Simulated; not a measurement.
# Nd2Se2, PBE: a self-consistent calculation at fixed positions

Program: an electronic-structure code (development build), plane waves with its own PAW datasets. The cell matches entry 9008691 of the Crystallography Open Database, at 0.970 times its volume per atom.

## Input

Lengths are in Å, energies in eV and positions fractional. Keys for the starting density, mixing and convergence are left out.

```yaml
crystal:
  lattice:
    - [0.0, 2.86513434, 2.86513434]
    - [5.73026868, 0.0, 5.73026868]
    - [2.86513434, 2.86513434, 0.0]
  atoms:
    - { symbol: Nd, position: [0.0, 0.0, 0.0], spin: 3.0 }
    - { symbol: Nd, position: [0.0, 0.5, 0.0], spin: 3.0 }
    - { symbol: Se, position: [0.5, 0.25, 0.5] }
    - { symbol: Se, position: [0.5, 0.75, 0.5] }
kpoints:
  mp_grid: { grid: [5, 3, 5], shift: [0.0, 0.5, 0.0] }
magnetization:
  spin_polarized: true
scf:
  occupations: { method: fermi_dirac }
hamiltonian:
  pseudopotentials: { kind: paw }
  xc: pbe
basis:
  ecutwfc: 420
```

## Result

- Free energy: -25607.6385 eV per cell, -6401.9096 eV per atom (its zero depends on the PAW datasets)
- Energy extrapolated to zero smearing: -25607.5064 eV per cell
- Valence electrons: 60
- k-points at the start of the run: 38 (the crystal's symmetry wasn't imposed)
- Spin: collinear
- Total spin moment of the cell: about 7.1 μB

Electrons near each atom are the smooth valence density's integral over a sphere (radii in Å: Nd 1.40, Se 1.40). The spheres may overlap, only waves up to 11 Å⁻¹ are summed, and the values aren't ionic charges. The spin moments are the program's own, from other spheres that don't overlap.

| Atom | Electrons | Spin moment, μB |
|---|---|---|
| Nd 1 | 11.67 | 3.31 |
| Nd 2 | 11.67 | 3.31 |
| Se 3 | 15.32 | -0.04 |
| Se 4 | 15.32 | -0.04 |

Long-wave Fourier components of the smooth valence density, as its integral over the cell times exp(-iG·r), in electrons:

| h k l | d, Å | Re | Im |
|---|---|---|---|
| 0 0 1 | 3.308 | -8.39 | 0.00 |
| 0 2 0 | 3.308 | -8.40 | 0.00 |
| 1 0 0 | 3.308 | -8.39 | 0.00 |
| 1 2 1 | 3.308 | -8.38 | 0.00 |
| 0 2 1 | 2.865 | 33.7 | 0.00 |
| 1 0 1 | 2.865 | 33.7 | 0.00 |
| 1 2 0 | 2.865 | 33.7 | 0.00 |
| 0 2 -1 | 2.026 | 22.4 | 0.00 |
| 1 0 -1 | 2.026 | 22.4 | 0.00 |
| 1 2 2 | 2.026 | 22.4 | 0.00 |
| 1 4 1 | 2.026 | 22.4 | 0.00 |
| 1 -2 0 | 2.026 | 22.4 | 0.00 |
| 2 2 1 | 2.026 | 22.4 | 0.00 |
| 0 2 2 | 1.728 | -9.08 | 0.00 |

This state isn't known to be the ground state. An open f shell has many self-consistent states, and a run often ends in a higher one.
